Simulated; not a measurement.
# La2TeC2, a composed functional: a self-consistent calculation at fixed positions

Program: an electronic-structure code (development build), plane waves with its own PAW datasets. The cell is a known structure type with other elements put in, at an estimated volume. It was generated, and needn't be a real material.

## Input

Lengths are in Å, energies in eV and positions fractional. Keys for the starting density, mixing and convergence are left out.

```yaml
crystal:
  lattice:
    - [-3.123395, 3.123395, 3.124087]
    - [3.123395, -3.123395, 3.124087]
    - [3.123395, 3.123395, -3.124087]
  atoms:
    - { symbol: La, position: [0.75, 0.25, 0.5] }
    - { symbol: La, position: [0.25, 0.75, 0.5] }
    - { symbol: Te, position: [0.5, 0.5, 0.0] }
    - { symbol: C, position: [0.89724, 0.89724, 0.0] }
    - { symbol: C, position: [0.10276, 0.10276, 0.0] }
kpoints:
  mp_grid: { grid: [4, 4, 4], shift: [0.0, 0.0, 0.0] }
magnetization:
  spin_polarized: false
scf:
  occupations: { method: fermi_dirac }
  lower_state_search: "off"
hamiltonian:
  pseudopotentials: { kind: paw }
  xc: { exchange: rpbe, correlation: pbe }
basis:
  ecutwfc: 420
```

## Result

- Free energy: -20010.3772 eV per cell, -4002.0754 eV per atom (its zero depends on the PAW datasets)
- Energy extrapolated to zero smearing: -20010.2779 eV per cell
- Valence electrons: 46
- k-points at the start of the run: 13
- Spin: not polarised

Electrons near each atom are the smooth valence density's integral over a sphere (radii in Å: La 1.40, Te 1.40, C 1.06). The spheres may overlap, only waves up to 11 Å⁻¹ are summed, and the values aren't ionic charges.

| Atom | Electrons |
|---|---|
| La 1 | 8.34 |
| La 2 | 8.34 |
| Te 3 | 14.04 |
| C 4 | 4.07 |
| C 5 | 4.07 |

Long-wave Fourier components of the smooth valence density, as its integral over the cell times exp(-iG·r), in electrons:

| h k l | d, Å | Re | Im |
|---|---|---|---|
| 0 1 0 | 4.418 | -7.14 | 0.00 |
| 0 1 -1 | 4.418 | -7.14 | 0.00 |
| 1 0 0 | 4.418 | -7.14 | 0.00 |
| 1 0 -1 | 4.418 | -7.14 | 0.00 |
| 0 0 1 | 4.417 | 5.10 | 0.00 |
| 1 -1 0 | 4.417 | 5.10 | 0.00 |
| 1 1 -1 | 3.124 | 2.98 | 0.00 |
| 1 -1 1 | 3.123 | 23.2 | 0.00 |
| 1 -1 -1 | 3.123 | 23.2 | 0.00 |
| 0 2 -1 | 2.551 | 14.7 | 0.00 |
| 1 1 0 | 2.551 | 14.7 | 0.00 |
| 1 1 -2 | 2.551 | 14.7 | 0.00 |
| 2 0 -1 | 2.551 | 14.7 | 0.00 |
| 0 1 1 | 2.550 | -4.90 | 0.00 |

This state isn't known to be the ground state.
